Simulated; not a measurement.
# NaScTe2, r2SCAN: a self-consistent calculation at fixed positions

Program: an electronic-structure code (development build), plane waves with its own PAW datasets. The cell is strained, with displaced atoms. It was generated, and needn't be a real material.

## Input

Lengths are in Å, energies in eV and positions fractional. Keys for the starting density, mixing and convergence are left out.

```yaml
crystal:
  lattice:
    - [4.135902, -0.00839, -0.03175]
    - [-2.075217, 3.590303, -0.024353]
    - [-2.126865, 1.116915, 7.429376]
  atoms:
    - { symbol: Na, position: [0.981514, 0.950563, 0.044627] }
    - { symbol: Sc, position: [0.558245, 0.526083, 0.484468] }
    - { symbol: Te, position: [0.219059, 0.748636, 0.738504] }
    - { symbol: Te, position: [0.760965, 0.246339, 0.252526] }
kpoints:
  mp_grid: { grid: [5, 5, 3], shift: [0.5, 0.0, 0.5] }
magnetization:
  spin_polarized: false
scf:
  occupations: { method: methfessel_paxton, width: 0.0451 }
  lower_state_search: "off"
hamiltonian:
  pseudopotentials: { kind: paw }
  xc: r2scan
basis:
  ecutwfc: 500
```

## Result

- Free energy: -17623.9573 eV per cell, -4405.9893 eV per atom (its zero depends on the PAW datasets)
- Energy extrapolated to zero smearing: -17623.9573 eV per cell
- Valence electrons: 52
- k-points at the start of the run: 38
- Spin: not polarised

Electrons near each atom are the smooth valence density's integral over a sphere (radii in Å: Na 1.40, Sc 1.40, Te 1.40). The spheres may overlap, only waves up to 11 Å⁻¹ are summed, and the values aren't ionic charges.

| Atom | Electrons |
|---|---|
| Na 1 | 8.36 |
| Sc 2 | 9.36 |
| Te 3 | 14.20 |
| Te 4 | 14.33 |

Long-wave Fourier components of the smooth valence density, as its integral over the cell times exp(-iG·r), in electrons:

| h k l | d, Å | Re | Im |
|---|---|---|---|
| 0 0 1 | 7.425 | -2.93 | -3.25 |
| 0 0 2 | 3.712 | -8.98 | -3.70 |
| 0 1 0 | 3.552 | -0.11 | 3.31 |
| 1 -1 -1 | 3.545 | -1.77 | 2.65 |
| 1 0 0 | 3.517 | 3.26 | 3.56 |
| 1 0 -1 | 3.429 | -8.37 | -1.14 |
| 1 -1 0 | 3.414 | -7.18 | -3.74 |
| 0 1 1 | 3.391 | -7.06 | -1.18 |
| 0 1 -1 | 3.046 | 30.7 | 1.85 |
| 1 -1 -2 | 3.020 | 30.9 | -0.23 |
| 1 0 1 | 2.976 | 30.8 | -1.05 |
| 1 0 -2 | 2.822 | -0.72 | 7.26 |
| 1 -1 1 | 2.792 | 3.14 | -2.05 |
| 0 1 2 | 2.763 | 1.86 | -1.63 |

This state isn't known to be the ground state.
